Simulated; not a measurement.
# Sc6Os2C8, PBE: a self-consistent calculation at fixed positions

Program: an electronic-structure code (development build), plane waves with its own PAW datasets. The cell is a slab in vacuum. It was generated, and needn't be a real material.

## Input

Lengths are in Å, energies in eV and positions fractional. Keys for the starting density, mixing and convergence are left out.

```yaml
crystal:
  lattice:
    - [6.834857, 0.0, 0.0]
    - [0.863579, -3.252263, 0.0]
    - [0.0, 0.0, 18.545466]
  atoms:
    - { symbol: Sc, position: [0.160096, 0.953081, 0.136459] }
    - { symbol: Sc, position: [0.363423, 0.883299, 0.35507] }
    - { symbol: Sc, position: [0.668861, 0.210088, 0.062447] }
    - { symbol: Sc, position: [0.929434, 0.109967, 0.289916] }
    - { symbol: Sc, position: [0.575856, 0.760745, 0.203599] }
    - { symbol: Sc, position: [0.829144, 0.683807, 0.440014] }
    - { symbol: Os, position: [0.015869, 0.51546, 0.0171] }
    - { symbol: Os, position: [0.260178, 0.442373, 0.244367] }
    - { symbol: C, position: [0.412406, 0.306754, 0.142608] }
    - { symbol: C, position: [0.640377, 0.259253, 0.378234] }
    - { symbol: C, position: [0.328178, 0.358968, 0.068856] }
    - { symbol: C, position: [0.526905, 0.297523, 0.301619] }
    - { symbol: C, position: [0.881895, 0.571704, 0.12349] }
    - { symbol: C, position: [0.123858, 0.533424, 0.34699] }
    - { symbol: C, position: [0.959686, 0.529096, 0.199854] }
    - { symbol: C, position: [0.170547, 0.439583, 0.426936] }
kpoints:
  mp_grid: { grid: [3, 6, 1], shift: [0.0, 0.0, 0.0] }
magnetization:
  spin_polarized: false
scf:
  occupations: { method: fermi_dirac }
  lower_state_search: "off"
hamiltonian:
  pseudopotentials: { kind: paw }
  xc: pbe
basis:
  ecutwfc: 420
```

## Result

- Free energy: -37587.8471 eV per cell, -2349.2404 eV per atom (its zero depends on the PAW datasets)
- Energy extrapolated to zero smearing: -37587.6740 eV per cell
- Valence electrons: 130
- k-points at the start of the run: 10
- Spin: not polarised

Electrons near each atom are the smooth valence density's integral over a sphere (radii in Å: Sc 1.40, Os 1.40, C 1.06). The spheres may overlap, only waves up to 11 Å⁻¹ are summed, and the values aren't ionic charges.

| Atom | Electrons |
|---|---|
| Sc 1 | 10.02 |
| Sc 2 | 10.02 |
| Sc 3 | 9.67 |
| Sc 4 | 9.80 |
| Sc 5 | 9.88 |
| Sc 6 | 9.56 |
| Os 7 | 14.56 |
| Os 8 | 15.43 |
| C 9 | 4.21 |
| C 10 | 3.72 |
| C 11 | 3.91 |
| C 12 | 3.99 |
| C 13 | 3.93 |
| C 14 | 4.06 |
| C 15 | 4.05 |
| C 16 | 3.69 |

Long-wave Fourier components of the smooth valence density, as its integral over the cell times exp(-iG·r), in electrons:

| h k l | d, Å | Re | Im |
|---|---|---|---|
| 0 0 1 | 18.546 | 17.2 | -85.7 |
| 0 0 2 | 9.273 | -10.4 | -5.26 |
| 1 0 0 | 6.606 | 11.8 | -9.86 |
| 1 0 1 | 6.223 | -5.35 | -1.92 |
| 1 0 -1 | 6.223 | 19.8 | -2.64 |
| 0 0 3 | 6.182 | 11.7 | -14.3 |
| 1 0 2 | 5.380 | 12.5 | 15.4 |
| 1 0 -2 | 5.380 | 15.1 | 15.2 |
| 0 0 4 | 4.636 | 5.25 | -5.08 |
| 1 0 3 | 4.514 | 16.3 | -4.87 |
| 1 0 -3 | 4.514 | -3.26 | 2.48 |
| 1 0 4 | 3.795 | 9.84 | 1.70 |
| 1 0 -4 | 3.795 | 12.9 | 2.93 |
| 0 0 5 | 3.709 | 8.84 | -14.8 |

This state isn't known to be the ground state.
